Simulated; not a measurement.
# Np2S2O2, PBE: a self-consistent calculation at fixed positions

Program: an electronic-structure code (development build), plane waves with its own PAW datasets. The cell is a known structure type with other elements put in, at an estimated volume. It was generated, and needn't be a real material.

## Input

Lengths are in Å, energies in eV and positions fractional. Keys for the starting density, mixing and convergence are left out.

```yaml
crystal:
  lattice:
    - [3.813976, 0.0, 0.0]
    - [0.0, 3.813976, 0.0]
    - [0.0, 0.0, 6.819261]
  atoms:
    - { symbol: Np, position: [0.25, 0.25, 0.18833], spin: 3, spin_axis: [0.95453, -0.17547, 0.241] }
    - { symbol: Np, position: [0.75, 0.75, 0.81167], spin: 3, spin_axis: [-0.17344, 0.55834, 0.81128] }
    - { symbol: S, position: [0.25, 0.25, 0.63272] }
    - { symbol: S, position: [0.75, 0.75, 0.36728] }
    - { symbol: O, position: [0.75, 0.25, 0.0] }
    - { symbol: O, position: [0.25, 0.75, 0.0] }
kpoints:
  mp_grid: { grid: [5, 5, 3], shift: [0.5, 0.5, 0.0] }
magnetization:
  noncollinear: true
  spin_orbit: false
scf:
  occupations: { method: fermi_dirac }
hamiltonian:
  pseudopotentials: { kind: paw }
  xc: pbe
basis:
  ecutwfc: 420
```

## Result

- Free energy: -32077.1025 eV per cell, -5346.1838 eV per atom (its zero depends on the PAW datasets)
- Energy extrapolated to zero smearing: -32076.9368 eV per cell
- Valence electrons: 54
- k-points at the start of the run: 12
- Spin: spinor wavefunctions
- Total spin moment of the cell: about (3.4, 1.7, 4.6) μB

Electrons near each atom are the smooth valence density's integral over a sphere (radii in Å: Np 1.40, S 1.32, O 0.95). The spheres may overlap, only waves up to 11 Å⁻¹ are summed, and the values aren't ionic charges. The spin moments are the program's own, under a smooth weight round each atom that overlaps its neighbours', so an atom can show some of a neighbour's spin and they needn't add up to the total.

| Atom | Electrons | Spin moment (x, y, z), μB |
|---|---|---|
| Np 1 | 12.09 | 1.55, 0.76, 2.09 |
| Np 2 | 12.09 | 1.55, 0.76, 2.09 |
| S 3 | 5.32 | -0.07, -0.03, -0.09 |
| S 4 | 5.32 | -0.07, -0.03, -0.09 |
| O 5 | 5.76 | 0.06, 0.03, 0.08 |
| O 6 | 5.76 | 0.06, 0.03, 0.08 |

Long-wave Fourier components of the smooth valence density, as the integral over the cell of the density times exp(-iG·r), in electrons:

| h k l | d, Å | Re | Im |
|---|---|---|---|
| 0 0 1 | 6.819 | 13.7 | 0.00 |
| 0 0 2 | 3.410 | -2.07 | 0.00 |
| 0 1 1 | 3.329 | -9.15 | 0.00 |
| 0 1 -1 | 3.329 | 9.15 | 0.00 |
| 1 0 1 | 3.329 | -9.15 | 0.00 |
| 1 0 -1 | 3.329 | 9.15 | 0.00 |
| 1 1 0 | 2.697 | -7.02 | 0.00 |
| 1 -1 0 | 2.697 | 7.02 | 0.00 |
| 0 1 2 | 2.542 | -10.7 | 0.00 |
| 0 1 -2 | 2.542 | 10.7 | 0.00 |
| 1 0 2 | 2.542 | -10.7 | 0.00 |
| 1 0 -2 | 2.542 | 10.7 | 0.00 |
| 1 1 1 | 2.508 | 6.59 | 0.00 |
| 1 1 -1 | 2.508 | 6.59 | 0.00 |

This state isn't known to be the ground state. An open f shell has many self-consistent states, and a run often ends in a higher one.
